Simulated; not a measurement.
# SnS4Cu2Zn, a composed functional: a self-consistent calculation at fixed positions

Program: an electronic-structure code (development build), plane waves with its own PAW datasets. The cell is a known structure type with other elements put in, then strained and with its atoms displaced. It was generated, and needn't be a real material.

## Input

Lengths are in Å, energies in eV and positions fractional. Keys for the starting density, mixing and convergence are left out.

```yaml
crystal:
  lattice:
    - [-0.02752, 5.487002, 0.067716]
    - [5.485334, -0.02752, -0.022639]
    - [2.75147, 2.662254, -5.497872]
  atoms:
    - { symbol: Sn, position: [0.502409, 0.500454, 0.004039] }
    - { symbol: S, position: [0.638865, 0.635239, 0.252335] }
    - { symbol: S, position: [0.360113, 0.883575, 0.751691] }
    - { symbol: S, position: [0.112399, 0.10436, 0.255269] }
    - { symbol: S, position: [0.883534, 0.370251, 0.74951] }
    - { symbol: Cu, position: [0.744536, 0.247988, 0.500198] }
    - { symbol: Cu, position: [0.249252, 0.753656, 0.503434] }
    - { symbol: Zn, position: [0.000793, 0.99507, 0.001466] }
kpoints:
  mp_grid: { grid: [4, 4, 3], shift: [0.5, 0.5, 0.5] }
magnetization:
  spin_polarized: false
scf:
  occupations: { method: fermi_dirac }
  lower_state_search: "off"
hamiltonian:
  pseudopotentials: { kind: paw }
  xc: { exchange: b88, correlation: pbe }
basis:
  ecutwfc: 420
```

## Result

- Free energy: -26265.5922 eV per cell, -3283.1990 eV per atom (its zero depends on the PAW datasets)
- Energy extrapolated to zero smearing: -26265.5866 eV per cell
- Valence electrons: 88
- k-points at the start of the run: 24
- Spin: not polarised

Electrons near each atom are the smooth valence density's integral over a sphere (radii in Å: Sn 1.40, S 1.32, Cu 1.40, Zn 1.40). The spheres may overlap, only waves up to 11 Å⁻¹ are summed, and the values aren't ionic charges.

| Atom | Electrons |
|---|---|
| Sn 1 | 12.30 |
| S 2 | 5.44 |
| S 3 | 5.43 |
| S 4 | 5.41 |
| S 5 | 5.40 |
| Cu 6 | 18.55 |
| Cu 7 | 18.60 |
| Zn 8 | 11.52 |

Long-wave Fourier components of the smooth valence density, as its integral over the cell times exp(-iG·r), in electrons:

| h k l | d, Å | Re | Im |
|---|---|---|---|
| 0 0 1 | 5.519 | -13.0 | 0.02 |
| 1 0 0 | 4.961 | -0.22 | 0.17 |
| 0 1 1 | 4.928 | -0.79 | 0.29 |
| 0 1 0 | 4.896 | 0.75 | 0.70 |
| 1 0 1 | 4.865 | 1.02 | 0.25 |
| 1 -1 0 | 3.898 | -13.0 | -1.77 |
| 1 1 1 | 3.860 | -12.9 | -0.36 |
| 1 -1 -1 | 3.219 | 47.1 | 12.7 |
| 1 1 0 | 3.180 | 47.2 | -11.0 |
| 1 -1 1 | 3.150 | 46.6 | -11.6 |
| 1 1 2 | 3.146 | 46.8 | 10.5 |
| 1 0 -1 | 3.091 | -0.23 | -0.01 |
| 0 1 2 | 3.067 | 0.96 | 0.43 |
| 0 1 -1 | 3.044 | -0.45 | 0.41 |

This state isn't known to be the ground state.
